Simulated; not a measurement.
# Zr6Al2Sb, PBE: a self-consistent calculation at fixed positions

Program: an electronic-structure code (development build), plane waves with its own PAW datasets. The cell is a known structure type with other elements put in, then strained and with its atoms displaced. It was generated, and needn't be a real material.

## Input

Lengths are in Å, energies in eV and positions fractional. Keys for the starting density, mixing and convergence are left out.

```yaml
crystal:
  lattice:
    - [7.88067, -0.025155, 0.002316]
    - [-3.96212, 6.927703, 0.021801]
    - [0.000983, 0.011247, 3.332572]
  atoms:
    - { symbol: Zr, position: [0.243541, 0.995554, 0.51505] }
    - { symbol: Zr, position: [0.752114, 0.743477, 0.501477] }
    - { symbol: Zr, position: [0.009679, 0.264673, 0.493403] }
    - { symbol: Al, position: [0.335748, 0.668095, 0.514199] }
    - { symbol: Al, position: [0.6613, 0.32721, 0.510735] }
    - { symbol: Sb, position: [0.995355, 0.994553, 0.981113] }
    - { symbol: Zr, position: [0.604792, 0.000402, 0.981977] }
    - { symbol: Zr, position: [0.395951, 0.384063, 0.022606] }
    - { symbol: Zr, position: [0.992874, 0.594929, 0.987156] }
kpoints:
  mp_grid: { grid: [3, 3, 5], shift: [0.5, 0.0, 0.5] }
magnetization:
  spin_polarized: false
scf:
  occupations: { method: fermi_dirac }
  lower_state_search: "off"
hamiltonian:
  pseudopotentials: { kind: paw }
  xc: pbe
basis:
  ecutwfc: 420
```

## Result

- Free energy: -32663.6618 eV per cell, -3629.2958 eV per atom (its zero depends on the PAW datasets)
- Energy extrapolated to zero smearing: -32663.5474 eV per cell
- Valence electrons: 93
- k-points at the start of the run: 23
- Spin: not polarised

Electrons near each atom are the smooth valence density's integral over a sphere (radii in Å: Zr 1.40, Al 1.40, Sb 1.40). The spheres may overlap, only waves up to 11 Å⁻¹ are summed, and the values aren't ionic charges.

| Atom | Electrons |
|---|---|
| Zr 1 | 10.34 |
| Zr 2 | 10.31 |
| Zr 3 | 10.23 |
| Al 4 | 2.17 |
| Al 5 | 2.25 |
| Sb 6 | 13.97 |
| Zr 7 | 10.00 |
| Zr 8 | 10.03 |
| Zr 9 | 10.04 |

Long-wave Fourier components of the smooth valence density, as its integral over the cell times exp(-iG·r), in electrons:

| h k l | d, Å | Re | Im |
|---|---|---|---|
| 0 1 0 | 6.915 | 14.2 | -0.36 |
| 1 -1 0 | 6.866 | 15.0 | -1.28 |
| 1 0 0 | 6.828 | 15.7 | 0.25 |
| 1 -2 0 | 3.990 | -4.39 | 0.66 |
| 1 1 0 | 3.968 | -6.58 | 1.54 |
| 2 -1 0 | 3.940 | -4.36 | -1.27 |
| 0 2 0 | 3.458 | 12.4 | 2.16 |
| 2 -2 0 | 3.433 | 12.6 | -2.55 |
| 2 0 0 | 3.414 | 12.4 | -0.04 |
| 0 0 1 | 3.333 | 7.59 | 2.06 |
| 0 1 1 | 3.010 | -0.33 | 2.02 |
| 1 -1 -1 | 3.001 | -0.59 | 0.54 |
| 1 0 1 | 2.999 | -0.69 | 2.31 |
| 1 -1 1 | 2.995 | 0.65 | -0.75 |

This state isn't known to be the ground state.
